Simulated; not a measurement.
# Se6ReI2, r2SCAN: a self-consistent calculation at fixed positions

Program: an electronic-structure code (development build), plane waves with its own PAW datasets. The cell is a known structure type with other elements put in, at an estimated volume. It was generated, and needn't be a real material.

## Input

Lengths are in Å, energies in eV and positions fractional. Keys for the starting density, mixing and convergence are left out.

```yaml
crystal:
  lattice:
    - [3.543147, 6.136907, 0.0]
    - [-3.543147, 6.136907, 0.0]
    - [0.0, 0.0, 5.557902]
  atoms:
    - { symbol: Se, position: [0.1617, 0.6766, 0.7724] }
    - { symbol: Se, position: [0.1617, 0.1617, 0.7724] }
    - { symbol: Se, position: [0.6766, 0.1617, 0.7724] }
    - { symbol: Se, position: [0.8383, 0.3234, 0.2276] }
    - { symbol: Se, position: [0.3234, 0.8383, 0.2276] }
    - { symbol: Se, position: [0.8383, 0.8383, 0.2276] }
    - { symbol: Re, position: [0.0, 0.0, 0.0] }
    - { symbol: I, position: [0.3333, 0.3334, 0.3007] }
    - { symbol: I, position: [0.6667, 0.6666, 0.6993] }
kpoints:
  mp_grid: { grid: [3, 3, 3], shift: [0.0, 0.0, 0.0] }
magnetization:
  spin_polarized: false
scf:
  occupations: { method: fermi_dirac, width: 0.0972 }
  lower_state_search: "off"
hamiltonian:
  pseudopotentials: { kind: paw }
  xc: r2scan
basis:
  ecutwfc: 500
```

## Result

- Free energy: -58801.3076 eV per cell, -6533.4786 eV per atom (its zero depends on the PAW datasets)
- Energy extrapolated to zero smearing: -58801.1540 eV per cell
- Valence electrons: 145
- k-points at the start of the run: 10
- Spin: not polarised

Electrons near each atom are the smooth valence density's integral over a sphere (radii in Å: Se 1.40, Re 1.40, I 1.40). The spheres may overlap, only waves up to 11 Å⁻¹ are summed, and the values aren't ionic charges.

| Atom | Electrons |
|---|---|
| Se 1 | 14.91 |
| Se 2 | 14.91 |
| Se 3 | 14.91 |
| Se 4 | 14.91 |
| Se 5 | 14.91 |
| Se 6 | 14.91 |
| Re 7 | 14.14 |
| I 8 | 14.93 |
| I 9 | 14.93 |

Long-wave Fourier components of the smooth valence density, as its integral over the cell times exp(-iG·r), in electrons:

| h k l | d, Å | Re | Im |
|---|---|---|---|
| 0 1 0 | 6.137 | 15.5 | 0.00 |
| 1 1 0 | 6.137 | 15.5 | 0.00 |
| 1 0 0 | 6.137 | 15.5 | 0.00 |
| 0 0 1 | 5.558 | 15.2 | 0.00 |
| 0 1 1 | 4.120 | 16.3 | 0.00 |
| 0 1 -1 | 4.120 | 17.0 | 0.00 |
| 1 0 1 | 4.120 | 16.3 | 0.00 |
| 1 0 -1 | 4.120 | 17.1 | 0.00 |
| 1 1 1 | 4.120 | 17.1 | 0.00 |
| 1 1 -1 | 4.120 | 16.3 | 0.00 |
| 1 2 0 | 3.543 | 8.92 | 0.00 |
| 1 -1 0 | 3.543 | 8.92 | 0.00 |
| 2 1 0 | 3.543 | 8.92 | 0.00 |
| 0 2 0 | 3.068 | -34.6 | 0.00 |

This state isn't known to be the ground state.
